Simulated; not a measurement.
# Ge4K2, a composed functional: a self-consistent calculation at fixed positions

Program: an electronic-structure code (development build), plane waves with its own PAW datasets. The cell is a known structure type with other elements put in, at an estimated volume. It was generated, and needn't be a real material.

## Input

Lengths are in Å, energies in eV and positions fractional. Keys for the starting density, mixing and convergence are left out.

```yaml
crystal:
  lattice:
    - [4.078026, 0.0, 0.0]
    - [0.0, 4.078026, 0.0]
    - [0.0, 0.0, 8.352348]
  atoms:
    - { symbol: Ge, position: [0.0, 0.5, 0.33] }
    - { symbol: Ge, position: [0.5, 0.0, 0.67] }
    - { symbol: Ge, position: [0.0, 0.0, 0.0] }
    - { symbol: Ge, position: [0.5, 0.5, 0.0] }
    - { symbol: K, position: [0.0, 0.5, 0.735] }
    - { symbol: K, position: [0.5, 0.0, 0.265] }
kpoints:
  mp_grid: { grid: [5, 5, 2], shift: [0.5, 0.5, 0.0] }
magnetization:
  spin_polarized: false
scf:
  occupations: { method: fermi_dirac }
  lower_state_search: "off"
hamiltonian:
  pseudopotentials: { kind: paw }
  xc: { exchange: r2scan, correlation: pbe }
basis:
  ecutwfc: 500
```

## Result

- Free energy: -20288.3279 eV per cell, -3381.3880 eV per atom (its zero depends on the PAW datasets)
- Energy extrapolated to zero smearing: -20288.2637 eV per cell
- Valence electrons: 74
- k-points at the start of the run: 12
- Spin: not polarised

Electrons near each atom are the smooth valence density's integral over a sphere (radii in Å: Ge 1.40, K 1.40). The spheres may overlap, only waves up to 11 Å⁻¹ are summed, and the values aren't ionic charges.

| Atom | Electrons |
|---|---|
| Ge 1 | 12.56 |
| Ge 2 | 12.56 |
| Ge 3 | 12.73 |
| Ge 4 | 12.73 |
| K 5 | 8.09 |
| K 6 | 8.09 |

Long-wave Fourier components of the smooth valence density, as its integral over the cell times exp(-iG·r), in electrons:

| h k l | d, Å | Re | Im |
|---|---|---|---|
| 0 0 1 | 8.352 | 12.2 | 0.00 |
| 0 0 2 | 4.176 | -2.07 | 0.00 |
| 0 1 1 | 3.665 | 0.00 | 6.93 |
| 0 1 -1 | 3.665 | 0.00 | -6.93 |
| 1 0 1 | 3.665 | 0.00 | -6.93 |
| 1 0 -1 | 3.665 | 0.00 | 6.93 |
| 0 1 2 | 2.918 | 0.00 | -14.0 |
| 0 1 -2 | 2.918 | 0.00 | 14.0 |
| 1 0 2 | 2.918 | 0.00 | 14.0 |
| 1 0 -2 | 2.918 | 0.00 | -14.0 |
| 1 1 0 | 2.884 | -9.55 | 0.00 |
| 1 -1 0 | 2.884 | -9.55 | 0.00 |
| 0 0 3 | 2.784 | 39.3 | 0.00 |
| 1 1 1 | 2.726 | 27.7 | 0.00 |

This state isn't known to be the ground state.
